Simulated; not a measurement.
# LiCl, PBE with spin-orbit coupling: a self-consistent calculation at fixed positions

Program: an electronic-structure code (development build), plane waves with its own PAW datasets. The cell is a known structure type with other elements put in, at an estimated volume, with no exact symmetry. It was generated, and needn't be a real material.

## Input

Lengths are in Å, energies in eV and positions fractional. Keys for the starting density, mixing and convergence are left out.

```yaml
crystal:
  lattice:
    - [0.00458905, 2.40068137, 2.36136997]
    - [2.40087543, 0.01248202, 2.35347601]
    - [2.41490298, 2.40681595, -0.00154652]
  atoms:
    - { symbol: Li, position: [0.995762, 0.988107, 0.020472] }
    - { symbol: Cl, position: [0.472891, 0.512728, 0.475275] }
kpoints:
  mp_grid: { grid: [6, 7, 6], shift: [0.0, 0.5, 0.0] }
magnetization:
  noncollinear: true
  spin_orbit: true
scf:
  occupations: { method: fermi_dirac }
hamiltonian:
  pseudopotentials: { kind: paw_fr }
  xc: pbe
basis:
  ecutwfc: 420
```

## Result

- Free energy: -1287.5984 eV per cell, -643.7992 eV per atom (its zero depends on the PAW datasets)
- Energy extrapolated to zero smearing: -1287.5984 eV per cell
- Valence electrons: 10
- k-points at the start of the run: 128
- Spin: spinor wavefunctions, with every site's spin moment under 0.01 μB

Electrons near each atom are the smooth valence density's integral over a sphere (radii in Å: Li 1.40, Cl 1.28). The spheres may overlap, only waves up to 11 Å⁻¹ are summed, and the values aren't ionic charges.

| Atom | Electrons |
|---|---|
| Li 1 | 3.19 |
| Cl 2 | 6.36 |

Long-wave Fourier components of the smooth valence density, as its integral over the cell times exp(-iG·r), in electrons:

| h k l | d, Å | Re | Im |
|---|---|---|---|
| 0 0 1 | 2.764 | -1.34 | -0.73 |
| 1 1 1 | 2.762 | -1.27 | -0.83 |
| 1 0 0 | 2.755 | -1.30 | -0.49 |
| 0 1 0 | 2.743 | -1.32 | 0.39 |
| 0 1 1 | 2.405 | 4.03 | 0.09 |
| 1 0 1 | 2.397 | 3.88 | 0.58 |
| 1 1 0 | 2.358 | 3.88 | 0.37 |
| 1 1 2 | 1.705 | 1.95 | 0.05 |
| 1 -1 0 | 1.692 | 1.96 | 0.09 |
| 1 0 -1 | 1.687 | 1.95 | 0.22 |
| 2 1 1 | 1.683 | 1.90 | 0.25 |
| 1 2 1 | 1.681 | 1.94 | 0.16 |
| 0 1 -1 | 1.679 | 1.89 | 0.13 |
| 0 1 2 | 1.452 | 1.05 | -0.26 |

This state isn't known to be the ground state.
